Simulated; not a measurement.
# O6TiSr2Fe, r2SCAN: a self-consistent calculation at fixed positions

Program: an electronic-structure code (development build), plane waves with its own PAW datasets. The cell is a known structure type with other elements put in, at an estimated volume. It was generated, and needn't be a real material.

## Input

Lengths are in Å, energies in eV and positions fractional. Keys for the starting density, mixing and convergence are left out.

```yaml
crystal:
  lattice:
    - [0.0, 3.95595157, 3.95595157]
    - [3.95595157, 0.0, 3.95595157]
    - [3.95595157, 3.95595157, 0.0]
  atoms:
    - { symbol: O, position: [0.75, 0.25, 0.25] }
    - { symbol: O, position: [0.25, 0.75, 0.25] }
    - { symbol: O, position: [0.25, 0.75, 0.75] }
    - { symbol: O, position: [0.75, 0.25, 0.75] }
    - { symbol: O, position: [0.25, 0.25, 0.75] }
    - { symbol: O, position: [0.75, 0.75, 0.25] }
    - { symbol: Ti, position: [0.5, 0.5, 0.5] }
    - { symbol: Sr, position: [0.25, 0.25, 0.25] }
    - { symbol: Sr, position: [0.75, 0.75, 0.75] }
    - { symbol: Fe, position: [0.0, 0.0, 0.0] }
kpoints:
  mp_grid: { grid: [4, 4, 4], shift: [0.0, 0.0, 0.0] }
magnetization:
  spin_polarized: false
scf:
  occupations: { method: fermi_dirac }
  lower_state_search: "off"
hamiltonian:
  pseudopotentials: { kind: paw }
  xc: r2scan
basis:
  ecutwfc: 500
```

## Result

- Free energy: -17523.0909 eV per cell, -1752.3091 eV per atom (its zero depends on the PAW datasets)
- Energy extrapolated to zero smearing: -17522.9636 eV per cell
- Valence electrons: 84
- k-points at the start of the run: 8
- Spin: not polarised

Electrons near each atom are the smooth valence density's integral over a sphere (radii in Å: O 0.95, Ti 1.40, Sr 1.40, Fe 1.40). The spheres may overlap, only waves up to 11 Å⁻¹ are summed, and the values aren't ionic charges.

| Atom | Electrons |
|---|---|
| O 1 | 5.68 |
| O 2 | 5.68 |
| O 3 | 5.68 |
| O 4 | 5.68 |
| O 5 | 5.68 |
| O 6 | 5.68 |
| Ti 7 | 11.76 |
| Sr 8 | 8.00 |
| Sr 9 | 8.00 |
| Fe 10 | 16.24 |

Long-wave Fourier components of the smooth valence density, as its integral over the cell times exp(-iG·r), in electrons:

| h k l | d, Å | Re | Im |
|---|---|---|---|
| 0 0 1 | 4.568 | 4.21 | 0.00 |
| 0 1 0 | 4.568 | 4.21 | 0.00 |
| 1 0 0 | 4.568 | 4.21 | 0.00 |
| 1 1 1 | 4.568 | 4.21 | 0.00 |
| 0 1 1 | 3.956 | 19.4 | 0.00 |
| 1 0 1 | 3.956 | 19.4 | 0.00 |
| 1 1 0 | 3.956 | 19.4 | 0.00 |
| 0 1 -1 | 2.797 | 17.3 | 0.00 |
| 1 0 -1 | 2.797 | 17.3 | 0.00 |
| 1 1 2 | 2.797 | 17.3 | 0.00 |
| 1 2 1 | 2.797 | 17.3 | 0.00 |
| 1 -1 0 | 2.797 | 17.3 | 0.00 |
| 2 1 1 | 2.797 | 17.3 | 0.00 |
| 0 1 2 | 2.385 | 3.90 | 0.00 |

This state isn't known to be the ground state.
